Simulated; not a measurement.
# Na2Yb2S2, r2SCAN0: a self-consistent calculation at fixed positions

Program: an electronic-structure code (development build), plane waves with its own PAW datasets. The cell is a known structure type with other elements put in, at an estimated volume. It was generated, and needn't be a real material.

## Input

Lengths are in Å, energies in eV and positions fractional. Keys for the starting density, mixing and convergence are left out.

```yaml
crystal:
  lattice:
    - [2.605743, 4.513275, 0.0]
    - [-2.605743, 4.513275, 0.0]
    - [0.0, 0.0, 8.5589]
  atoms:
    - { symbol: Na, position: [0.0, 0.0, 0.0] }
    - { symbol: Na, position: [0.0, 0.0, 0.5] }
    - { symbol: Yb, position: [0.6667, 0.6666, 0.25] }
    - { symbol: Yb, position: [0.3334, 0.3333, 0.75] }
    - { symbol: S, position: [0.3333, 0.3334, 0.25] }
    - { symbol: S, position: [0.6666, 0.6667, 0.75] }
kpoints:
  mp_grid: { grid: [3, 3, 1], shift: [0, 0, 0] }
magnetization:
  spin_polarized: false
scf:
  occupations: { method: cold, width: 0.1331 }
hamiltonian:
  pseudopotentials: { kind: paw }
  xc: r2scan0
basis:
  ecutwfc: 500
```

## Result

The hybrid ran on the mesh above. Its free energy and density were then corrected to a 4×4×2 mesh, by adding the change that an r2SCAN run showed between the two meshes.

- Free energy: -32393.5435 eV per cell, -5398.9239 eV per atom (its zero depends on the PAW datasets)
- Valence electrons: 78
- k-points at the start of the run: 4
- Spin: not polarised

Electrons near each atom are the smooth valence density's integral over a sphere (radii in Å: Na 1.40, Yb 1.40, S 1.32). The spheres may overlap, only waves up to 11 Å⁻¹ are summed, and the values aren't ionic charges.

| Atom | Electrons |
|---|---|
| Na 1 | 8.19 |
| Na 2 | 8.19 |
| Yb 3 | 21.97 |
| Yb 4 | 21.97 |
| S 5 | 5.19 |
| S 6 | 5.19 |

Long-wave Fourier components of the smooth valence density, as its integral over the cell times exp(-iG·r), in electrons:

| h k l | d, Å | Re | Im |
|---|---|---|---|
| 0 1 0 | 4.513 | -9.04 | 0.00 |
| 1 0 0 | 4.513 | -9.04 | 0.00 |
| 1 1 0 | 4.513 | -9.02 | 0.00 |
| 0 0 2 | 4.279 | -32.1 | 0.00 |
| 0 1 1 | 3.992 | 25.8 | 0.01 |
| 0 1 -1 | 3.992 | -25.8 | -0.01 |
| 1 0 1 | 3.992 | 25.8 | -0.01 |
| 1 0 -1 | 3.992 | -25.8 | 0.01 |
| 1 1 1 | 3.992 | -25.9 | 0.00 |
| 1 1 -1 | 3.992 | 25.9 | 0.00 |
| 0 1 2 | 3.105 | 33.2 | 0.00 |
| 0 1 -2 | 3.105 | 33.2 | 0.00 |
| 1 0 2 | 3.105 | 33.2 | 0.00 |
| 1 0 -2 | 3.105 | 33.2 | 0.00 |

This state isn't known to be the ground state.
